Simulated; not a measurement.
# Tm2C4, LDA with spin-orbit coupling: a self-consistent calculation at fixed positions

Program: an electronic-structure code (development build), plane waves with its own PAW datasets. The cell is a known structure type with other elements put in, at an estimated volume. It was generated, and needn't be a real material.

## Input

Lengths are in Å, energies in eV and positions fractional. Keys for the starting density, mixing and convergence are left out.

```yaml
crystal:
  lattice:
    - [0.0, 7.122448, 0.0]
    - [3.561224, 0.0, 0.0]
    - [1.780612, 1.780612, -3.005426]
  atoms:
    - { symbol: Tm, position: [0.0, 0.0, 0.0], spin: 2, spin_axis: [0.45413, 0.45413, -0.76651] }
    - { symbol: Tm, position: [0.5, 0.0, 0.0], spin: 2, spin_axis: [0.45413, 0.45413, -0.76651] }
    - { symbol: C, position: [0.19785, 0.3957, 0.2086] }
    - { symbol: C, position: [0.69785, 0.3957, 0.2086] }
    - { symbol: C, position: [0.30215, 0.6043, 0.7914] }
    - { symbol: C, position: [0.80215, 0.6043, 0.7914] }
kpoints:
  mp_grid: { grid: [3, 6, 6], shift: [0.5, 0.0, 0.5] }
magnetization:
  noncollinear: true
  spin_orbit: true
scf:
  occupations: { method: fermi_dirac, width: 0.1212 }
hamiltonian:
  pseudopotentials: { kind: paw_fr }
  xc: lda
basis:
  ecutwfc: 420
```

## Result

- Free energy: -26366.7940 eV per cell, -4394.4657 eV per atom (its zero depends on the PAW datasets)
- Energy extrapolated to zero smearing: -26366.4851 eV per cell
- Valence electrons: 62
- k-points at the start of the run: 54
- Spin: spinor wavefunctions
- Total spin moment of the cell: about (0.0, 0.0, -2.3) μB

Electrons near each atom are the smooth valence density's integral over a sphere (radii in Å: Tm 1.40, C 1.06). The spheres may overlap, only waves up to 11 Å⁻¹ are summed, and the values aren't ionic charges. The spin moments are the program's own, under a smooth weight round each atom that overlaps its neighbours', so an atom can show some of a neighbour's spin and they needn't add up to the total.

| Atom | Electrons | Spin moment (x, y, z), μB |
|---|---|---|
| Tm 1 | 21.00 | 0.00, 0.02, -1.16 |
| Tm 2 | 21.00 | 0.00, 0.02, -1.16 |
| C 3 | 4.34 | 0.00, 0.00, 0.00 |
| C 4 | 4.34 | 0.00, 0.00, 0.00 |
| C 5 | 4.34 | 0.00, 0.00, 0.00 |
| C 6 | 4.34 | 0.00, 0.00, 0.00 |

Long-wave Fourier components of the smooth valence density, as its integral over the cell times exp(-iG·r), in electrons:

| h k l | d, Å | Re | Im |
|---|---|---|---|
| 0 1 0 | 3.064 | 24.2 | 0.00 |
| 0 1 1 | 3.064 | 24.2 | 0.00 |
| 2 0 0 | 3.064 | 24.2 | 0.00 |
| 2 0 1 | 3.064 | 24.2 | 0.00 |
| 0 0 1 | 3.005 | 33.5 | 0.00 |
| 2 1 1 | 2.518 | 35.9 | 0.00 |
| 2 -1 0 | 2.518 | 35.9 | 0.00 |
| 2 1 0 | 1.930 | 23.5 | 0.00 |
| 2 1 2 | 1.930 | 23.5 | 0.00 |
| 2 -1 1 | 1.930 | 23.5 | 0.00 |
| 2 -1 -1 | 1.930 | 23.5 | 0.00 |
| 0 2 1 | 1.781 | 24.2 | 0.00 |
| 4 0 1 | 1.781 | 24.2 | 0.00 |
| 0 1 2 | 1.746 | 20.9 | 0.00 |

This state isn't known to be the ground state. An open f shell has many self-consistent states, and a run often ends in a higher one.
